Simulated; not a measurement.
# CrSi15C16, r2SCAN: a self-consistent calculation at fixed positions

Program: an electronic-structure code (development build), plane waves with its own PAW datasets. The cell is a crystal's, with a point defect. It was generated, and needn't be a real material.

## Input

Lengths are in Å, energies in eV and positions fractional. Keys for the starting density, mixing and convergence are left out.

```yaml
crystal:
  lattice:
    - [-4.34469636, 4.34469636, 4.34469636]
    - [4.34469636, -4.34469636, 4.34469636]
    - [4.34469636, 4.34469636, -4.34469636]
  atoms:
    - { symbol: Cr, position: [0.0, 0.0, 0.0], spin: 2.0 }
    - { symbol: Si, position: [0.0, 0.25, 0.75] }
    - { symbol: Si, position: [0.0, 0.5, 0.5] }
    - { symbol: Si, position: [0.0, 0.75, 0.25] }
    - { symbol: Si, position: [0.25, 0.0, 0.75] }
    - { symbol: Si, position: [0.25, 0.25, 0.5] }
    - { symbol: Si, position: [0.25, 0.5, 0.25] }
    - { symbol: Si, position: [0.25, 0.75, 0.0] }
    - { symbol: Si, position: [0.5, 0.0, 0.5] }
    - { symbol: Si, position: [0.5, 0.25, 0.25] }
    - { symbol: Si, position: [0.5, 0.5, 0.0] }
    - { symbol: Si, position: [0.5, 0.75, 0.75] }
    - { symbol: Si, position: [0.75, 0.0, 0.25] }
    - { symbol: Si, position: [0.75, 0.25, 0.0] }
    - { symbol: Si, position: [0.75, 0.5, 0.75] }
    - { symbol: Si, position: [0.75, 0.75, 0.5] }
    - { symbol: C, position: [0.25, 0.25, 0.25] }
    - { symbol: C, position: [0.25, 0.5, 0.0] }
    - { symbol: C, position: [0.25, 0.75, 0.75] }
    - { symbol: C, position: [0.25, 0.0, 0.5] }
    - { symbol: C, position: [0.5, 0.25, 0.0] }
    - { symbol: C, position: [0.5, 0.5, 0.75] }
    - { symbol: C, position: [0.5, 0.75, 0.5] }
    - { symbol: C, position: [0.5, 0.0, 0.25] }
    - { symbol: C, position: [0.75, 0.25, 0.75] }
    - { symbol: C, position: [0.75, 0.5, 0.5] }
    - { symbol: C, position: [0.75, 0.75, 0.25] }
    - { symbol: C, position: [0.75, 0.0, 0.0] }
    - { symbol: C, position: [0.0, 0.25, 0.5] }
    - { symbol: C, position: [0.0, 0.5, 0.25] }
    - { symbol: C, position: [0.0, 0.75, 0.0] }
    - { symbol: C, position: [0.0, 0.0, 0.75] }
kpoints:
  mp_grid: { grid: [3, 3, 3], shift: [0.5, 0.5, 0.5] }
magnetization:
  spin_polarized: true
scf:
  occupations: { method: fermi_dirac, width: 0.0182 }
hamiltonian:
  pseudopotentials: { kind: paw }
  xc: r2scan
basis:
  ecutwfc: 500
```

## Result

- Free energy: -17002.3997 eV per cell, -531.3250 eV per atom (its zero depends on the PAW datasets)
- Energy extrapolated to zero smearing: -17002.3997 eV per cell
- Valence electrons: 138
- k-points at the start of the run: 4
- Spin: collinear
- Total spin moment of the cell: about 2.0 μB

Electrons near each atom are the smooth valence density's integral over a sphere (radii in Å: Cr 1.40, Si 1.40, C 1.06). The spheres may overlap, only waves up to 11 Å⁻¹ are summed, and the values aren't ionic charges. The spin moments are the program's own, from other spheres that don't overlap.

| Atom | Electrons | Spin moment, μB |
|---|---|---|
| Cr 1 | 14.56 | 1.57 |
| Si 2 | 4.56 | 0.01 |
| Si 3 | 4.56 | 0.00 |
| Si 4 | 4.56 | 0.01 |
| Si 5 | 4.56 | 0.01 |
| Si 6 | 4.56 | 0.01 |
| Si 7 | 4.56 | 0.01 |
| Si 8 | 4.56 | 0.01 |
| Si 9 | 4.56 | 0.00 |
| Si 10 | 4.56 | 0.01 |
| Si 11 | 4.56 | 0.00 |
| Si 12 | 4.56 | 0.01 |
| Si 13 | 4.56 | 0.01 |
| Si 14 | 4.56 | 0.01 |
| Si 15 | 4.56 | 0.01 |
| Si 16 | 4.56 | 0.01 |
| C 17 | 4.30 | -0.03 |
| C 18 | 4.30 | 0.00 |
| C 19 | 4.30 | 0.00 |
| C 20 | 4.30 | 0.00 |
| C 21 | 4.30 | 0.00 |
| C 22 | 4.30 | 0.00 |
| C 23 | 4.30 | 0.00 |
| C 24 | 4.30 | 0.00 |
| C 25 | 4.30 | 0.00 |
| C 26 | 4.30 | 0.00 |
| C 27 | 4.30 | 0.00 |
| C 28 | 4.30 | -0.03 |
| C 29 | 4.30 | 0.00 |
| C 30 | 4.30 | 0.00 |
| C 31 | 4.30 | -0.03 |
| C 32 | 4.30 | -0.03 |

Long-wave Fourier components of the smooth valence density, as its integral over the cell times exp(-iG·r), in electrons:

| h k l | d, Å | Re | Im |
|---|---|---|---|
| 0 0 1 | 6.144 | 9.59 | 0.00 |
| 0 1 0 | 6.144 | 9.59 | 0.00 |
| 0 1 -1 | 6.144 | 9.59 | 0.00 |
| 1 0 0 | 6.144 | 9.59 | 0.00 |
| 1 0 -1 | 6.144 | 9.59 | 0.00 |
| 1 -1 0 | 6.144 | 9.59 | 0.00 |
| 1 1 -1 | 4.345 | 9.19 | 0.00 |
| 1 -1 1 | 4.345 | 9.19 | 0.00 |
| 1 -1 -1 | 4.345 | 9.19 | 0.00 |
| 0 1 1 | 3.547 | 8.80 | -0.02 |
| 0 1 -2 | 3.547 | 8.80 | -0.02 |
| 0 2 -1 | 3.547 | 8.80 | 0.02 |
| 1 0 1 | 3.547 | 8.80 | -0.02 |
| 1 0 -2 | 3.547 | 8.80 | -0.02 |

This state isn't known to be the ground state.
